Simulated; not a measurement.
# Sn8Ru2Li2, PBEsol: a self-consistent calculation at fixed positions

Program: an electronic-structure code (development build), plane waves with its own PAW datasets. The cell is a slab in vacuum. It was generated, and needn't be a real material.

## Input

Lengths are in Å, energies in eV and positions fractional. Keys for the starting density, mixing and convergence are left out.

```yaml
crystal:
  lattice:
    - [6.838849, 0.0, 0.0]
    - [3.291086, 6.653182, 0.0]
    - [0.0, 0.0, 21.70828473]
  atoms:
    - { symbol: Sn, position: [0.136907, 0.539027, 0.54183024] }
    - { symbol: Sn, position: [0.844689, 0.757012, 0.39436698] }
    - { symbol: Sn, position: [0.393562, 0.611202, 0.45671539] }
    - { symbol: Sn, position: [0.700234, 0.399968, 0.58070893] }
    - { symbol: Sn, position: [0.64558, 0.193449, 0.47371721] }
    - { symbol: Sn, position: [0.939266, 0.880814, 0.60844442] }
    - { symbol: Sn, position: [0.190032, 0.326956, 0.39155558] }
    - { symbol: Sn, position: [0.176596, 0.07139, 0.52640532] }
    - { symbol: Ru, position: [0.902349, 0.372089, 0.45091803] }
    - { symbol: Ru, position: [0.4576, 0.180359, 0.58295721] }
    - { symbol: Li, position: [0.061074, 0.056601, 0.39372245] }
    - { symbol: Li, position: [0.610999, 0.805898, 0.53466495] }
kpoints:
  mp_grid: { grid: [3, 3, 1], shift: [0.0, 0.5, 0.0] }
magnetization:
  spin_polarized: false
scf:
  occupations: { method: fermi_dirac }
  lower_state_search: "off"
hamiltonian:
  pseudopotentials: { kind: paw }
  xc: pbesol
efield:
  axis: 3
  dipole_correction: true
  amplitude: -0.299
basis:
  ecutwfc: 420
```

## Result

- Free energy: -59631.4851 eV per cell, -4969.2904 eV per atom (its zero depends on the PAW datasets)
- Energy extrapolated to zero smearing: -59631.3388 eV per cell
- Valence electrons: 150
- k-points at the start of the run: 5
- Spin: not polarised

Electrons near each atom are the smooth valence density's integral over a sphere (radii in Å: Sn 1.40, Ru 1.40, Li 1.40). The spheres may overlap, only waves up to 11 Å⁻¹ are summed, and the values aren't ionic charges.

| Atom | Electrons |
|---|---|
| Sn 1 | 12.29 |
| Sn 2 | 12.06 |
| Sn 3 | 12.23 |
| Sn 4 | 12.15 |
| Sn 5 | 12.31 |
| Sn 6 | 12.16 |
| Sn 7 | 12.50 |
| Sn 8 | 12.25 |
| Ru 9 | 15.33 |
| Ru 10 | 14.98 |
| Li 11 | 2.75 |
| Li 12 | 2.66 |

Long-wave Fourier components of the smooth valence density, as its integral over the cell times exp(-iG·r), in electrons:

| h k l | d, Å | Re | Im |
|---|---|---|---|
| 0 0 1 | 21.708 | -132 | 0.12 |
| 0 0 2 | 10.854 | 87.3 | -1.12 |
| 0 0 3 | 7.236 | -33.5 | 2.94 |
| 0 1 0 | 6.653 | -12.7 | -25.3 |
| 0 1 1 | 6.361 | 13.9 | 33.4 |
| 0 1 -1 | 6.361 | 11.0 | 14.6 |
| 1 0 0 | 6.130 | 13.3 | 1.98 |
| 1 1 0 | 6.035 | -5.21 | 14.6 |
| 1 0 1 | 5.899 | -11.8 | -7.82 |
| 1 0 -1 | 5.899 | -7.56 | 6.26 |
| 1 1 1 | 5.814 | -5.38 | -0.34 |
| 1 1 -1 | 5.814 | 9.92 | -20.4 |
| 0 1 2 | 5.672 | -14.3 | -35.2 |
| 0 1 -2 | 5.672 | -8.41 | -5.11 |

This state isn't known to be the ground state.
